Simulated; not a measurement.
# CoBr2, a composed functional: a self-consistent calculation at fixed positions

Program: an electronic-structure code (development build), plane waves with its own PAW datasets. The cell is strained, with displaced atoms. It was generated, and needn't be a real material.

## Input

Lengths are in Å, energies in eV and positions fractional. Keys for the starting density, mixing and convergence are left out.

```yaml
crystal:
  lattice:
    - [1.826178, 3.200593, 0.032757]
    - [-1.900374, 3.24343, -0.02433]
    - [0.094939, 0.008091, 5.943666]
  atoms:
    - { symbol: Co, position: [0.007639, 0.008257, 0.988167], spin: 3.0 }
    - { symbol: Br, position: [0.34174, 0.321154, 0.244907], spin: 0.0 }
    - { symbol: Br, position: [0.65846, 0.662855, 0.747049], spin: 0.0 }
kpoints:
  mp_grid: { grid: [3, 3, 2], shift: [0, 0, 0] }
magnetization:
  spin_polarized: true
scf:
  occupations: { method: gaussian, width: 0.0174 }
hamiltonian:
  pseudopotentials: { kind: paw }
  xc: { preset: r2scan0, exx: 0.391 }
basis:
  ecutwfc: 500
```

## Result

The hybrid ran on the mesh above. Its free energy and density were then corrected to a 6×6×3 mesh, by adding the change that an r2SCAN run showed between the two meshes.

- Free energy: -10715.6945 eV per cell, -3571.8982 eV per atom (its zero depends on the PAW datasets)
- Valence electrons: 31
- k-points at the start of the run: 10
- Spin: collinear
- Total spin moment of the cell: about 3.0 μB

Electrons near each atom are the smooth valence density's integral over a sphere (radii in Å: Co 1.39, Br 1.40). The spheres may overlap, only waves up to 11 Å⁻¹ are summed, and the values aren't ionic charges. The spin moments are the program's own, from other spheres that don't overlap.

| Atom | Electrons | Spin moment, μB |
|---|---|---|
| Co 1 | 15.93 | 2.76 |
| Br 2 | 6.19 | 0.08 |
| Br 3 | 6.21 | 0.08 |

Long-wave Fourier components of the smooth valence density, as the integral over the cell of the density times exp(-iG·r), in electrons:

| h k l | d, Å | Re | Im |
|---|---|---|---|
| 0 0 1 | 5.941 | 15.4 | 1.12 |
| 0 1 0 | 3.257 | 9.69 | -0.83 |
| 1 1 0 | 3.221 | 9.61 | -1.44 |
| 1 0 0 | 3.193 | 9.22 | -0.61 |
| 0 0 2 | 2.971 | 6.63 | 1.56 |
| 0 1 -1 | 2.888 | 16.7 | -1.42 |
| 1 0 1 | 2.846 | 7.68 | 0.20 |
| 1 1 1 | 2.836 | 16.5 | 0.02 |
| 1 1 -1 | 2.828 | 7.32 | -2.22 |
| 0 1 1 | 2.826 | 7.50 | -0.08 |
| 1 0 -1 | 2.780 | 15.9 | -1.56 |
| 0 1 -2 | 2.224 | 11.5 | -2.10 |
| 1 0 2 | 2.206 | 11.6 | 1.11 |
| 1 1 2 | 2.187 | 11.5 | 0.63 |

This state isn't known to be the ground state. The atoms' spin moments are those before the correction to the finer mesh.
